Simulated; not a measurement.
# Nb2Rb2Br6, a composed functional: a self-consistent calculation at fixed positions

Program: an electronic-structure code (development build), plane waves with its own PAW datasets. The cell is a known structure type with other elements put in, at an estimated volume. It was generated, and needn't be a real material.

## Input

Lengths are in Å, energies in eV and positions fractional. Keys for the starting density, mixing and convergence are left out.

```yaml
crystal:
  lattice:
    - [7.541727, 0.0, 0.0]
    - [-3.770864, 6.531331, 0.0]
    - [0.0, 0.0, 6.393365]
  atoms:
    - { symbol: Nb, position: [0.0, 0.0, 0.0] }
    - { symbol: Nb, position: [0.0, 0.0, 0.5] }
    - { symbol: Rb, position: [0.3333, 0.6667, 0.75] }
    - { symbol: Rb, position: [0.6666, 0.3333, 0.25] }
    - { symbol: Br, position: [0.1666, 0.3332, 0.25] }
    - { symbol: Br, position: [0.8334, 0.1666, 0.75] }
    - { symbol: Br, position: [0.6668, 0.8334, 0.25] }
    - { symbol: Br, position: [0.8334, 0.6668, 0.75] }
    - { symbol: Br, position: [0.1666, 0.8334, 0.25] }
    - { symbol: Br, position: [0.3332, 0.1666, 0.75] }
kpoints:
  mp_grid: { grid: [3, 3, 3], shift: [0.0, 0.0, 0.0] }
magnetization:
  spin_polarized: false
scf:
  occupations: { method: cold, width: 0.2689 }
  lower_state_search: "off"
hamiltonian:
  pseudopotentials: { kind: paw }
  xc: { exchange: pbe, correlation: pbe }
total_charge: 2
basis:
  ecutwfc: 420
```

## Result

- Free energy: -32360.8510 eV per cell, -3236.0851 eV per atom (its zero depends on the PAW datasets)
- Energy extrapolated to zero smearing: -32360.7569 eV per cell
- Valence electrons: 84
- k-points at the start of the run: 8
- Spin: not polarised

Electrons near each atom are the smooth valence density's integral over a sphere (radii in Å: Nb 1.40, Rb 1.40, Br 1.40). The spheres may overlap, only waves up to 11 Å⁻¹ are summed, and the values aren't ionic charges.

| Atom | Electrons |
|---|---|
| Nb 1 | 11.02 |
| Nb 2 | 11.02 |
| Rb 3 | 7.40 |
| Rb 4 | 7.40 |
| Br 5 | 6.05 |
| Br 6 | 6.05 |
| Br 7 | 6.05 |
| Br 8 | 6.05 |
| Br 9 | 6.05 |
| Br 10 | 6.05 |

Long-wave Fourier components of the smooth valence density, as its integral over the cell times exp(-iG·r), in electrons:

| h k l | d, Å | Re | Im |
|---|---|---|---|
| 0 1 0 | 6.531 | 20.5 | 0.00 |
| 1 0 0 | 6.531 | 20.4 | 0.00 |
| 1 -1 0 | 6.531 | 20.4 | 0.00 |
| 0 1 1 | 4.569 | -2.42 | 0.00 |
| 0 1 -1 | 4.569 | 2.42 | 0.00 |
| 1 0 1 | 4.569 | 2.41 | 0.00 |
| 1 0 -1 | 4.569 | -2.41 | 0.00 |
| 1 -1 1 | 4.569 | -2.41 | 0.00 |
| 1 -1 -1 | 4.569 | 2.41 | 0.00 |
| 1 1 0 | 3.771 | 19.1 | 0.00 |
| 1 -2 0 | 3.771 | 19.1 | 0.00 |
| 2 -1 0 | 3.771 | 19.1 | 0.01 |
| 0 2 0 | 3.266 | 0.28 | 0.00 |
| 2 0 0 | 3.266 | 0.29 | 0.00 |

This state isn't known to be the ground state.
